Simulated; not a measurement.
# Ge4Yb2Rh4, a composed functional +U: a self-consistent calculation at fixed positions

Program: an electronic-structure code (development build), plane waves with its own PAW datasets. The cell is strained, with displaced atoms. It was generated, and needn't be a real material.

## Input

Lengths are in Å, energies in eV and positions fractional. Keys for the starting density, mixing and convergence are left out.

```yaml
crystal:
  lattice:
    - [-1.989318, 2.064577, 4.928769]
    - [4.080183, -0.051503, 0.061767]
    - [-0.103005, 8.491036, -0.135493]
  atoms:
    - { symbol: Ge, position: [0.763441, 0.380818, 0.309393] }
    - { symbol: Ge, position: [0.761463, 0.346746, 0.820801] }
    - { symbol: Ge, position: [0.255711, 0.682683, 0.182077] }
    - { symbol: Ge, position: [0.285352, 0.63594, 0.703716] }
    - { symbol: Yb, position: [0.006343, 0.027844, 0.034708] }
    - { symbol: Yb, position: [0.992128, 0.031096, 0.49038] }
    - { symbol: Rh, position: [0.515647, 0.299322, 0.652806] }
    - { symbol: Rh, position: [0.474007, 0.215124, 0.104707] }
    - { symbol: Rh, position: [0.47993, 0.72926, 0.901167] }
    - { symbol: Rh, position: [0.486733, 0.772742, 0.357257] }
kpoints:
  mp_grid: { grid: [4, 5, 3], shift: [0.0, 0.0, 0.0] }
magnetization:
  spin_polarized: false
scf:
  occupations: { method: fermi_dirac, width: 0.0561 }
hamiltonian:
  pseudopotentials: { kind: paw }
  xc: { exchange: r2scan, correlation: pbesol }
  hubbard:
    projectors: all-electron-ortho-atomic
    sites:
      - { species: Rh, l: d, u: 1.75, j: 0.84 }
      - { species: Yb, l: f, u: 4.77, j: 0.91 }
basis:
  ecutwfc: 500
```

## Result

- Free energy: -70562.7265 eV per cell, -7056.2727 eV per atom (its zero depends on the PAW datasets)
- Energy extrapolated to zero smearing: -70562.7059 eV per cell
- Valence electrons: 172
- k-points at the start of the run: 31
- Spin: not polarised

Electrons near each atom are the smooth valence density's integral over a sphere (radii in Å: Ge 1.40, Yb 1.40, Rh 1.40). The spheres may overlap, only waves up to 11 Å⁻¹ are summed, and the values aren't ionic charges.

| Atom | Electrons |
|---|---|
| Ge 1 | 13.27 |
| Ge 2 | 13.53 |
| Ge 3 | 14.20 |
| Ge 4 | 13.60 |
| Yb 5 | 22.19 |
| Yb 6 | 22.09 |
| Rh 7 | 16.70 |
| Rh 8 | 16.88 |
| Rh 9 | 16.81 |
| Rh 10 | 16.50 |

Eigenvalues of the Hubbard occupation matrices (for one spin):

- Yb 5 4f: 0.98 0.98 0.99 0.99 0.99 0.99 0.99
- Yb 6 4f: 0.99 0.99 0.99 0.99 0.99 1.00 1.00
- Rh 7 4d: 0.80 0.84 0.86 0.86 0.87
- Rh 8 4d: 0.77 0.82 0.86 0.88 0.90
- Rh 9 4d: 0.78 0.84 0.86 0.87 0.88
- Rh 10 4d: 0.79 0.83 0.84 0.87 0.89

Long-wave Fourier components of the smooth valence density, as its integral over the cell times exp(-iG·r), in electrons:

| h k l | d, Å | Re | Im |
|---|---|---|---|
| 0 0 1 | 7.901 | 8.50 | -5.84 |
| 1 0 1 | 5.156 | -7.52 | -14.3 |
| 1 0 0 | 4.990 | -17.1 | -3.49 |
| 0 0 2 | 3.951 | 4.36 | -3.84 |
| 1 0 2 | 3.860 | 7.74 | -2.86 |
| 0 1 0 | 3.815 | 9.78 | -4.42 |
| 1 -1 0 | 3.736 | 1.94 | 7.65 |
| 1 0 -1 | 3.658 | -3.09 | 1.93 |
| 1 -1 1 | 3.621 | -3.81 | -1.01 |
| 0 1 1 | 3.591 | 8.12 | -12.4 |
| 0 1 -1 | 3.299 | -3.86 | 12.9 |
| 1 -1 -1 | 3.177 | -2.92 | -3.72 |
| 1 -1 2 | 2.976 | 26.8 | -3.93 |
| 0 1 2 | 2.905 | 28.3 | -12.3 |

This state isn't known to be the ground state.
